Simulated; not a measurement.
# Au4Ba2C8, RPBE: a self-consistent calculation at fixed positions

Program: an electronic-structure code (development build), plane waves with its own PAW datasets. The cell is disordered. It was generated, and needn't be a real material.

## Input

Lengths are in Å, energies in eV and positions fractional. Keys for the starting density, mixing and convergence are left out.

```yaml
crystal:
  lattice:
    - [5.849183, 0.567278, -0.312618]
    - [1.225111, 5.968026, 0.476697]
    - [0.579838, 0.906283, 6.836488]
  atoms:
    - { symbol: Au, position: [0.071582, 0.861487, 0.368672] }
    - { symbol: Au, position: [0.65212, 0.957847, 0.6902] }
    - { symbol: Au, position: [0.214122, 0.407547, 0.56039] }
    - { symbol: Au, position: [0.241868, 0.233145, 0.228567] }
    - { symbol: Ba, position: [0.696745, 0.369901, 0.32125] }
    - { symbol: Ba, position: [0.11713, 0.993904, 0.894802] }
    - { symbol: C, position: [0.455697, 0.847831, 0.262244] }
    - { symbol: C, position: [0.937956, 0.577186, 0.945149] }
    - { symbol: C, position: [0.501399, 0.268199, 0.840629] }
    - { symbol: C, position: [0.579863, 0.654766, 0.93277] }
    - { symbol: C, position: [0.421742, 0.63361, 0.690469] }
    - { symbol: C, position: [0.777564, 0.437719, 0.783986] }
    - { symbol: C, position: [0.282374, 0.505999, 0.949782] }
    - { symbol: C, position: [0.827666, 0.650059, 0.542604] }
kpoints:
  mp_grid: { grid: [3, 3, 3], shift: [0.5, 0.5, 0.5] }
magnetization:
  spin_polarized: false
scf:
  occupations: { method: fermi_dirac, width: 0.0182 }
  lower_state_search: "off"
hamiltonian:
  pseudopotentials: { kind: paw }
  xc: rpbe
basis:
  ecutwfc: 420
```

## Result

- Free energy: -66563.9386 eV per cell, -4754.5670 eV per atom (its zero depends on the PAW datasets)
- Energy extrapolated to zero smearing: -66563.9354 eV per cell
- Valence electrons: 128
- k-points at the start of the run: 14
- Spin: not polarised

Electrons near each atom are the smooth valence density's integral over a sphere (radii in Å: Au 1.40, Ba 1.40, C 1.06). The spheres may overlap, only waves up to 11 Å⁻¹ are summed, and the values aren't ionic charges.

| Atom | Electrons |
|---|---|
| Au 1 | 17.87 |
| Au 2 | 17.86 |
| Au 3 | 17.91 |
| Au 4 | 17.91 |
| Ba 5 | 7.46 |
| Ba 6 | 7.45 |
| C 7 | 3.21 |
| C 8 | 3.30 |
| C 9 | 3.32 |
| C 10 | 3.38 |
| C 11 | 3.28 |
| C 12 | 3.40 |
| C 13 | 3.41 |
| C 14 | 3.38 |

Long-wave Fourier components of the smooth valence density, as its integral over the cell times exp(-iG·r), in electrons:

| h k l | d, Å | Re | Im |
|---|---|---|---|
| 0 0 1 | 6.747 | -21.1 | 1.32 |
| 0 1 0 | 5.708 | 2.54 | -5.40 |
| 1 0 0 | 5.632 | 4.70 | -20.7 |
| 0 1 1 | 4.921 | -8.40 | -5.20 |
| 1 1 0 | 4.748 | -16.1 | 13.6 |
| 1 0 -1 | 4.372 | 14.6 | 18.8 |
| 1 0 1 | 4.277 | -28.1 | -10.2 |
| 1 1 1 | 4.221 | -6.94 | -25.5 |
| 0 1 -1 | 3.952 | 8.70 | -0.48 |
| 1 1 -1 | 3.615 | 14.5 | -7.33 |
| 1 -1 0 | 3.534 | 17.3 | 3.13 |
| 0 0 2 | 3.373 | -14.8 | 4.79 |
| 1 -1 -1 | 3.342 | 23.1 | 4.94 |
| 0 1 2 | 3.230 | -30.3 | 13.7 |

This state isn't known to be the ground state.
